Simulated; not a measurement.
# Cu4Si2, a composed functional: a self-consistent calculation at fixed positions

Program: an electronic-structure code (development build), plane waves with its own PAW datasets. The cell is a known structure type with other elements put in, at an estimated volume. It was generated, and needn't be a real material.

## Input

Lengths are in Å, energies in eV and positions fractional. Keys for the starting density, mixing and convergence are left out.

```yaml
crystal:
  lattice:
    - [2.0541008, 3.55780191, 0.0]
    - [-2.0541008, 3.55780191, 0.0]
    - [0.0, 0.0, 5.15552973]
  atoms:
    - { symbol: Cu, position: [0.0, 0.0, 0.0] }
    - { symbol: Cu, position: [0.0, 0.0, 0.5] }
    - { symbol: Cu, position: [0.33333, 0.33334, 0.78] }
    - { symbol: Cu, position: [0.66667, 0.66666, 0.22] }
    - { symbol: Si, position: [0.33333, 0.33334, 0.28] }
    - { symbol: Si, position: [0.66667, 0.66666, 0.72] }
kpoints:
  mp_grid: { grid: [5, 5, 4], shift: [0.0, 0.0, 0.5] }
magnetization:
  spin_polarized: false
scf:
  occupations: { method: fermi_dirac }
  lower_state_search: "off"
hamiltonian:
  pseudopotentials: { kind: paw }
  xc: { exchange: r2scan, correlation: pbesol }
basis:
  ecutwfc: 500
```

## Result

- Free energy: -27825.1035 eV per cell, -4637.5172 eV per atom (its zero depends on the PAW datasets)
- Energy extrapolated to zero smearing: -27825.0640 eV per cell
- Valence electrons: 84
- k-points at the start of the run: 14
- Spin: not polarised

Electrons near each atom are the smooth valence density's integral over a sphere (radii in Å: Cu 1.40, Si 1.40). The spheres may overlap, only waves up to 11 Å⁻¹ are summed, and the values aren't ionic charges.

| Atom | Electrons |
|---|---|
| Cu 1 | 18.68 |
| Cu 2 | 18.70 |
| Cu 3 | 18.89 |
| Cu 4 | 18.89 |
| Si 5 | 3.51 |
| Si 6 | 3.51 |

Long-wave Fourier components of the smooth valence density, as the integral over the cell of the density times exp(-iG·r), in electrons:

| h k l | d, Å | Re | Im |
|---|---|---|---|
| 0 0 1 | 5.155 | 5.48 | 0.00 |
| 0 1 0 | 3.558 | 14.0 | 0.00 |
| 1 0 0 | 3.558 | 14.0 | 0.00 |
| 1 1 0 | 3.558 | 14.0 | 0.00 |
| 0 1 1 | 2.928 | 20.3 | 0.00 |
| 0 1 -1 | 2.928 | -25.4 | 0.00 |
| 1 0 1 | 2.928 | 20.3 | 0.00 |
| 1 0 -1 | 2.928 | -25.4 | 0.00 |
| 1 1 1 | 2.928 | -25.4 | 0.00 |
| 1 1 -1 | 2.928 | 20.3 | 0.00 |
| 0 0 2 | 2.578 | 0.72 | 0.00 |
| 0 1 2 | 2.087 | 42.1 | 0.00 |
| 0 1 -2 | 2.087 | 27.0 | 0.00 |
| 1 0 2 | 2.087 | 42.1 | 0.00 |

This state isn't known to be the ground state.
